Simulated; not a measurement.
# Ce4Cl2N6C2, PBE: a self-consistent calculation at fixed positions

Program: an electronic-structure code (development build), plane waves with its own PAW datasets. The cell is strained, with displaced atoms. It was generated, and needn't be a real material.

## Input

Lengths are in Å, energies in eV and positions fractional. Keys for the starting density, mixing and convergence are left out.

```yaml
crystal:
  lattice:
    - [6.560944, 4.823804, -0.049916]
    - [6.606377, -4.887421, 0.212631]
    - [-0.048062, 0.108588, -3.869263]
  atoms:
    - { symbol: Ce, position: [0.360718, 0.360014, 0.007204] }
    - { symbol: Ce, position: [0.644227, 0.635254, 0.003974] }
    - { symbol: Ce, position: [0.206225, 0.79171, 0.492561] }
    - { symbol: Ce, position: [0.792863, 0.207875, 0.495157] }
    - { symbol: Cl, position: [0.12028, 0.114684, 0.995926] }
    - { symbol: Cl, position: [0.880917, 0.874491, 0.008115] }
    - { symbol: "N", position: [0.342772, 0.659844, 0.995933] }
    - { symbol: "N", position: [0.65863, 0.343368, 0.002017] }
    - { symbol: "N", position: [0.494158, 0.150559, 0.498255] }
    - { symbol: "N", position: [0.506397, 0.84777, 0.501559] }
    - { symbol: "N", position: [0.146789, 0.491069, 0.494023] }
    - { symbol: "N", position: [0.843597, 0.50864, 0.50077] }
    - { symbol: C, position: [0.498286, 0.995541, 0.496619] }
    - { symbol: C, position: [0.999304, 0.499125, 0.489438] }
kpoints:
  mp_grid: { grid: [3, 3, 5], shift: [0.0, 0.0, 0.5] }
magnetization:
  spin_polarized: false
scf:
  occupations: { method: fermi_dirac }
  lower_state_search: "off"
hamiltonian:
  pseudopotentials: { kind: paw }
  xc: pbe
basis:
  ecutwfc: 420
```

## Result

- Free energy: -31284.6164 eV per cell, -2234.6155 eV per atom (its zero depends on the PAW datasets)
- Energy extrapolated to zero smearing: -31284.0938 eV per cell
- Valence electrons: 100
- k-points at the start of the run: 23
- Spin: not polarised

Electrons near each atom are the smooth valence density's integral over a sphere (radii in Å: Ce 1.40, Cl 1.28, N 1.02, C 1.06). The spheres may overlap, only waves up to 11 Å⁻¹ are summed, and the values aren't ionic charges.

| Atom | Electrons |
|---|---|
| Ce 1 | 9.35 |
| Ce 2 | 9.37 |
| Ce 3 | 9.39 |
| Ce 4 | 9.39 |
| Cl 5 | 6.23 |
| Cl 6 | 6.23 |
| N 7 | 4.84 |
| N 8 | 4.85 |
| N 9 | 5.28 |
| N 10 | 5.41 |
| N 11 | 5.44 |
| N 12 | 5.33 |
| C 13 | 5.23 |
| C 14 | 5.35 |

Long-wave Fourier components of the smooth valence density, as its integral over the cell times exp(-iG·r), in electrons:

| h k l | d, Å | Re | Im |
|---|---|---|---|
| 0 1 0 | 7.841 | -7.99 | 0.28 |
| 1 0 0 | 7.777 | -7.43 | 0.38 |
| 1 1 0 | 6.582 | 7.53 | -0.40 |
| 1 -1 0 | 4.850 | -6.29 | -1.02 |
| 1 2 0 | 4.011 | 12.2 | -0.01 |
| 2 1 0 | 3.985 | 12.3 | -0.02 |
| 0 2 0 | 3.920 | -5.51 | 0.16 |
| 2 0 0 | 3.889 | -5.90 | -0.05 |
| 0 0 1 | 3.864 | -3.81 | -1.40 |
| 0 1 -1 | 3.550 | -5.51 | -0.21 |
| 1 0 1 | 3.502 | -5.21 | -0.20 |
| 1 0 -1 | 3.420 | -5.09 | 0.11 |
| 0 1 1 | 3.388 | -5.10 | 0.35 |
| 1 1 -1 | 3.368 | 8.85 | 0.15 |

This state isn't known to be the ground state.
